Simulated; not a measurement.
# Cr2Pb4, PBE: a self-consistent calculation at fixed positions

Program: an electronic-structure code (development build), plane waves with its own PAW datasets. The cell is strained, with displaced atoms. It was generated, and needn't be a real material.

## Input

Lengths are in Å, energies in eV and positions fractional. Keys for the starting density, mixing and convergence are left out.

```yaml
crystal:
  lattice:
    - [0.001675, 5.844046, 0.002395]
    - [7.16027, -2.919957, -0.005865]
    - [3.104936, -0.001836, -6.642236]
  atoms:
    - { symbol: Cr, position: [0.780449, 0.618219, 0.643124] }
    - { symbol: Cr, position: [0.20101, 0.371365, 0.397858] }
    - { symbol: Pb, position: [0.147094, 0.252602, 0.861351] }
    - { symbol: Pb, position: [0.826217, 0.705848, 0.09659] }
    - { symbol: Pb, position: [0.526788, 0.038312, 0.770001] }
    - { symbol: Pb, position: [0.406014, 0.86912, 0.301741] }
kpoints:
  mp_grid: { grid: [4, 3, 3], shift: [0.0, 0.0, 0.5] }
magnetization:
  spin_polarized: false
scf:
  occupations: { method: fermi_dirac }
  lower_state_search: "off"
hamiltonian:
  pseudopotentials: { kind: paw }
  xc: pbe
basis:
  ecutwfc: 420
```

## Result

- Free energy: -54368.5302 eV per cell, -9061.4217 eV per atom (its zero depends on the PAW datasets)
- Energy extrapolated to zero smearing: -54368.0816 eV per cell
- Valence electrons: 84
- k-points at the start of the run: 19
- Spin: not polarised

Electrons near each atom are the smooth valence density's integral over a sphere (radii in Å: Cr 1.40, Pb 1.40). The spheres may overlap, only waves up to 11 Å⁻¹ are summed, and the values aren't ionic charges.

| Atom | Electrons |
|---|---|
| Cr 1 | 12.54 |
| Cr 2 | 12.59 |
| Pb 3 | 11.88 |
| Pb 4 | 11.84 |
| Pb 5 | 11.84 |
| Pb 6 | 11.84 |

Long-wave Fourier components of the smooth valence density, as its integral over the cell times exp(-iG·r), in electrons:

| h k l | d, Å | Re | Im |
|---|---|---|---|
| 0 0 1 | 6.640 | -2.74 | 5.24 |
| 0 1 0 | 6.485 | -1.78 | 4.86 |
| 0 1 1 | 6.113 | 23.2 | 3.95 |
| 1 0 0 | 5.330 | -2.49 | -3.02 |
| 1 -1 0 | 5.327 | 7.02 | 1.30 |
| 1 -1 -1 | 4.563 | -2.47 | -7.28 |
| 1 0 1 | 4.561 | -5.63 | 5.77 |
| 0 1 -1 | 3.888 | -2.91 | -1.96 |
| 1 0 -1 | 3.844 | 14.8 | 5.71 |
| 1 -1 1 | 3.840 | 11.7 | -1.68 |
| 0 1 2 | 3.649 | 12.8 | 6.05 |
| 1 1 1 | 3.630 | 1.19 | -6.78 |
| 1 -2 -1 | 3.629 | 6.48 | 4.32 |
| 0 2 1 | 3.572 | 12.7 | -2.01 |

This state isn't known to be the ground state.
